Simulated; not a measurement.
# As2Br2CuO8, PBE +U: a self-consistent calculation at fixed positions

Program: an electronic-structure code (development build), plane waves with its own PAW datasets. The cell is a known structure type with other elements put in, then strained and with its atoms displaced. It was generated, and needn't be a real material.

## Input

Lengths are in Å, energies in eV and positions fractional. Keys for the starting density, mixing and convergence are left out.

```yaml
crystal:
  lattice:
    - [5.252219, 0.064468, -0.006804]
    - [0.477325, 7.092464, 0.154494]
    - [-2.085297, -1.739472, 5.014091]
  atoms:
    - { symbol: As, position: [0.850926, 0.255399, 0.121231] }
    - { symbol: As, position: [0.169059, 0.72805, 0.864668] }
    - { symbol: Br, position: [0.21093, 0.193947, 0.770851] }
    - { symbol: Br, position: [0.762913, 0.812414, 0.2154] }
    - { symbol: Cu, position: [0.48763, 0.520837, 0.482069] }
    - { symbol: O, position: [0.560028, 0.155739, 0.72787] }
    - { symbol: O, position: [0.352862, 0.817483, 0.185799] }
    - { symbol: O, position: [0.163643, 0.306268, 0.101055] }
    - { symbol: O, position: [0.824379, 0.665525, 0.887268] }
    - { symbol: O, position: [0.742632, 0.492158, 0.336603] }
    - { symbol: O, position: [0.215439, 0.524116, 0.698492] }
    - { symbol: O, position: [0.936814, 0.119014, 0.361757] }
    - { symbol: O, position: [0.0816, 0.874504, 0.618014] }
kpoints:
  mp_grid: { grid: [4, 3, 4], shift: [0.0, 0.5, 0.5] }
magnetization:
  spin_polarized: false
scf:
  occupations: { method: fermi_dirac }
  lower_state_search: "off"
hamiltonian:
  pseudopotentials: { kind: paw }
  xc: pbe
  hubbard:
    projectors: all-electron-ortho-atomic
    sites: [{ species: Cu, l: d, u_eff: 2.32 }]
basis:
  ecutwfc: 420
```

## Result

- Free energy: -26421.4070 eV per cell, -2032.4159 eV per atom (its zero depends on the PAW datasets)
- Energy extrapolated to zero smearing: -26421.2850 eV per cell
- Valence electrons: 111
- k-points at the start of the run: 24
- Spin: not polarised

Electrons near each atom are the smooth valence density's integral over a sphere (radii in Å: As 1.40, Br 1.40, Cu 1.40, O 0.95). The spheres may overlap, only waves up to 11 Å⁻¹ are summed, and the values aren't ionic charges.

| Atom | Electrons |
|---|---|
| As 1 | 14.87 |
| As 2 | 16.52 |
| Br 3 | 6.34 |
| Br 4 | 6.08 |
| Cu 5 | 18.58 |
| O 6 | 5.48 |
| O 7 | 5.72 |
| O 8 | 5.71 |
| O 9 | 5.55 |
| O 10 | 5.61 |
| O 11 | 5.94 |
| O 12 | 5.60 |
| O 13 | 5.53 |

Eigenvalues of the Hubbard occupation matrices (for one spin):

- Cu 5 3d: 0.89 0.98 0.98 0.99 1.00

Long-wave Fourier components of the smooth valence density, as its integral over the cell times exp(-iG·r), in electrons:

| h k l | d, Å | Re | Im |
|---|---|---|---|
| 0 1 0 | 6.755 | -18.4 | 2.90 |
| 0 0 1 | 5.048 | -0.28 | -0.45 |
| 1 0 0 | 4.875 | 5.42 | -4.50 |
| 0 1 -1 | 4.800 | 24.0 | -1.37 |
| 1 0 -1 | 4.400 | -1.73 | -1.45 |
| 1 1 -1 | 4.143 | 8.92 | 3.79 |
| 1 -1 0 | 4.030 | 1.65 | 3.71 |
| 1 1 0 | 3.880 | 28.3 | -2.53 |
| 0 1 1 | 3.560 | -1.11 | -1.09 |
| 0 2 0 | 3.377 | -11.6 | -8.66 |
| 1 -1 -1 | 3.354 | -39.8 | 6.07 |
| 0 2 -1 | 3.308 | -52.1 | 4.28 |
| 1 2 -1 | 3.033 | 14.5 | -5.26 |
| 1 0 1 | 3.002 | 36.9 | -0.14 |

This state isn't known to be the ground state.
